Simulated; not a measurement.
# SrS, a composed functional: a self-consistent calculation at fixed positions

Program: an electronic-structure code (development build), plane waves with its own PAW datasets. The cell is a known structure type with other elements put in, then strained and with its atoms displaced. It was generated, and needn't be a real material.

## Input

Lengths are in Å, energies in eV and positions fractional. Keys for the starting density, mixing and convergence are left out.

```yaml
crystal:
  lattice:
    - [-0.050758, 3.004907, 3.07626]
    - [3.044124, 0.0022, 3.023302]
    - [3.045558, 2.953383, 0.000767]
  atoms:
    - { symbol: Sr, position: [0.962176, 0.024972, 0.02379] }
    - { symbol: S, position: [0.48526, 0.50454, 0.523132] }
kpoints:
  mp_grid: { grid: [5, 5, 5], shift: [0.0, 0.5, 0.0] }
magnetization:
  spin_polarized: false
scf:
  occupations: { method: fermi_dirac, width: 0.0264 }
  lower_state_search: "off"
hamiltonian:
  pseudopotentials: { kind: paw }
  xc: { exchange: b88, correlation: lda }
basis:
  ecutwfc: 420
```

## Result

- Free energy: -4527.3484 eV per cell, -2263.6742 eV per atom (its zero depends on the PAW datasets)
- Energy extrapolated to zero smearing: -4527.3484 eV per cell
- Valence electrons: 16
- k-points at the start of the run: 63
- Spin: not polarised

Electrons near each atom are the smooth valence density's integral over a sphere (radii in Å: Sr 1.40, S 1.32). The spheres may overlap, only waves up to 11 Å⁻¹ are summed, and the values aren't ionic charges.

| Atom | Electrons |
|---|---|
| Sr 1 | 8.04 |
| S 2 | 5.43 |

Long-wave Fourier components of the smooth valence density, as the integral over the cell of the density times exp(-iG·r), in electrons:

| h k l | d, Å | Re | Im |
|---|---|---|---|
| 1 0 0 | 3.561 | 1.85 | 0.98 |
| 1 1 1 | 3.483 | 1.99 | -0.09 |
| 0 0 1 | 3.480 | 1.97 | -0.31 |
| 0 1 0 | 3.479 | 1.93 | -0.76 |
| 0 1 1 | 3.070 | 7.42 | -1.94 |
| 1 1 0 | 3.049 | 7.59 | 0.56 |
| 1 0 1 | 2.977 | 7.33 | 0.25 |
| 1 0 -1 | 2.182 | 3.74 | 1.34 |
| 1 -1 0 | 2.155 | 3.63 | 1.19 |
| 2 1 1 | 2.149 | 3.78 | 0.47 |
| 1 2 1 | 2.145 | 3.74 | -0.73 |
| 1 1 2 | 2.120 | 3.59 | -0.81 |
| 0 1 -1 | 2.112 | 3.63 | 0.10 |
| 1 -1 -1 | 1.865 | 1.20 | 0.88 |

This state isn't known to be the ground state.
